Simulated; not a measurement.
# Nd2Si4, LDA +U: a self-consistent calculation at fixed positions

Program: an electronic-structure code (development build), plane waves with its own PAW datasets. The cell is a known structure type with other elements put in, at an estimated volume. It was generated, and needn't be a real material.

## Input

Lengths are in Å, energies in eV and positions fractional. Keys for the starting density, mixing and convergence are left out.

```yaml
crystal:
  lattice:
    - [0.0, 4.043405, 0.0]
    - [4.043405, 0.0, 0.0]
    - [2.021703, 2.021703, -6.999182]
  atoms:
    - { symbol: Nd, position: [0.0, 0.0, 0.0] }
    - { symbol: Nd, position: [0.75, 0.25, 0.5] }
    - { symbol: Si, position: [0.417, 0.417, 0.166] }
    - { symbol: Si, position: [0.167, 0.667, 0.666] }
    - { symbol: Si, position: [0.333, 0.833, 0.334] }
    - { symbol: Si, position: [0.583, 0.583, 0.834] }
kpoints:
  mp_grid: { grid: [5, 5, 3], shift: [0.5, 0.5, 0.0] }
magnetization:
  spin_polarized: false
scf:
  occupations: { method: fermi_dirac, width: 0.0563 }
hamiltonian:
  pseudopotentials: { kind: paw }
  xc: lda
  hubbard:
    projectors: all-electron-ortho-atomic
    sites: [{ species: Nd, l: f, u_eff: 7.42 }]
basis:
  ecutwfc: 420
```

## Result

- Free energy: -16717.1771 eV per cell, -2786.1962 eV per atom (its zero depends on the PAW datasets)
- Energy extrapolated to zero smearing: -16717.1697 eV per cell
- Valence electrons: 44
- k-points at the start of the run: 38 (the crystal's symmetry wasn't imposed)
- Spin: not polarised

Electrons near each atom are the smooth valence density's integral over a sphere (radii in Å: Nd 1.40, Si 1.40). The spheres may overlap, only waves up to 11 Å⁻¹ are summed, and the values aren't ionic charges.

| Atom | Electrons |
|---|---|
| Nd 1 | 11.74 |
| Nd 2 | 11.74 |
| Si 3 | 3.66 |
| Si 4 | 3.66 |
| Si 5 | 3.66 |
| Si 6 | 3.66 |

Eigenvalues of the Hubbard occupation matrices (for one spin):

- Nd 1 4f: 0.00 0.00 0.00 0.00 0.00 0.79 0.96
- Nd 2 4f: 0.00 0.00 0.00 0.00 0.00 0.79 0.96

Long-wave Fourier components of the smooth valence density, as its integral over the cell times exp(-iG·r), in electrons:

| h k l | d, Å | Re | Im |
|---|---|---|---|
| 0 1 1 | 3.885 | 5.43 | 5.43 |
| 1 0 1 | 3.885 | 5.43 | -5.43 |
| 0 1 0 | 3.885 | 5.44 | -5.44 |
| 1 0 0 | 3.885 | 5.44 | 5.44 |
| 0 0 2 | 3.500 | 12.6 | 0.00 |
| 0 1 2 | 3.056 | 6.70 | -6.71 |
| 1 0 2 | 3.056 | 6.71 | 6.70 |
| 0 1 -1 | 3.056 | 6.71 | 6.71 |
| 1 0 -1 | 3.056 | 6.71 | -6.71 |
| 1 1 2 | 2.647 | 12.6 | 0.00 |
| 1 -1 1 | 2.647 | 12.6 | 0.00 |
| 1 -1 -1 | 2.647 | 12.6 | 0.00 |
| 1 1 0 | 2.647 | 12.5 | -0.01 |
| 0 1 3 | 2.302 | 4.93 | 4.96 |

This state isn't known to be the ground state.
